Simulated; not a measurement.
# Ti4Ir4TlC, PBE: a self-consistent calculation at fixed positions

Program: an electronic-structure code (development build), plane waves with its own PAW datasets. The cell is a stack of two films. It was generated, and needn't be a real material.

## Input

Lengths are in Å, energies in eV and positions fractional. Keys for the starting density, mixing and convergence are left out.

```yaml
crystal:
  lattice:
    - [4.165186, 0.100712, 0.009208]
    - [-0.092433, -3.796074, 0.058164]
    - [0.029482, -0.202917, 13.211039]
  atoms:
    - { symbol: Ti, position: [0.09301, 0.78117, 0.223159] }
    - { symbol: Ti, position: [0.048838, 0.870091, 0.517997] }
    - { symbol: Ti, position: [0.649344, 0.795792, 0.088255] }
    - { symbol: Ti, position: [0.610766, 0.773018, 0.367239] }
    - { symbol: Ir, position: [0.007475, 0.273166, 0.083361] }
    - { symbol: Ir, position: [0.105126, 0.288364, 0.365583] }
    - { symbol: Ir, position: [0.507722, 0.350931, 0.232596] }
    - { symbol: Ir, position: [0.487639, 0.286881, 0.521216] }
    - { symbol: Tl, position: [0.6342, 0.591139, 0.708247] }
    - { symbol: C, position: [0.082012, 0.111945, 0.898789] }
kpoints:
  mp_grid: { grid: [4, 5, 2], shift: [0.0, 0.0, 0.0] }
magnetization:
  spin_polarized: false
scf:
  occupations: { method: fermi_dirac }
hamiltonian:
  pseudopotentials: { kind: paw }
  xc: pbe
basis:
  ecutwfc: 420
```

## Result

- Free energy: -69430.0440 eV per cell, -6943.0044 eV per atom (its zero depends on the PAW datasets)
- Energy extrapolated to zero smearing: -69429.8582 eV per cell
- Valence electrons: 133
- k-points at the start of the run: 22
- Spin: not polarised

Electrons near each atom are the smooth valence density's integral over a sphere (radii in Å: Ti 1.40, Ir 1.40, Tl 1.40, C 1.06). The spheres may overlap, only waves up to 11 Å⁻¹ are summed, and the values aren't ionic charges.

| Atom | Electrons |
|---|---|
| Ti 1 | 11.41 |
| Ti 2 | 11.02 |
| Ti 3 | 11.21 |
| Ti 4 | 11.16 |
| Ir 5 | 16.02 |
| Ir 6 | 16.26 |
| Ir 7 | 16.35 |
| Ir 8 | 16.01 |
| Tl 9 | 11.17 |
| C 10 | 2.95 |

Long-wave Fourier components of the smooth valence density, as its integral over the cell times exp(-iG·r), in electrons:

| h k l | d, Å | Re | Im |
|---|---|---|---|
| 0 0 1 | 13.206 | -18.8 | -45.3 |
| 0 0 2 | 6.603 | 0.94 | -12.2 |
| 0 0 3 | 4.402 | -6.78 | -10.3 |
| 1 0 0 | 4.162 | -2.22 | 1.90 |
| 1 0 1 | 3.975 | 4.48 | 1.20 |
| 1 0 -1 | 3.963 | 19.0 | 12.5 |
| 0 1 0 | 3.791 | -8.37 | -11.0 |
| 0 1 1 | 3.674 | -6.09 | 2.80 |
| 0 1 -1 | 3.615 | 8.98 | 0.94 |
| 1 0 2 | 3.530 | 19.0 | 1.38 |
| 1 0 -2 | 3.512 | 0.36 | -5.58 |
| 0 1 2 | 3.333 | 17.0 | -5.91 |
| 0 0 4 | 3.302 | 5.57 | -11.1 |
| 0 1 -2 | 3.245 | 11.2 | -12.1 |

This state isn't known to be the ground state.
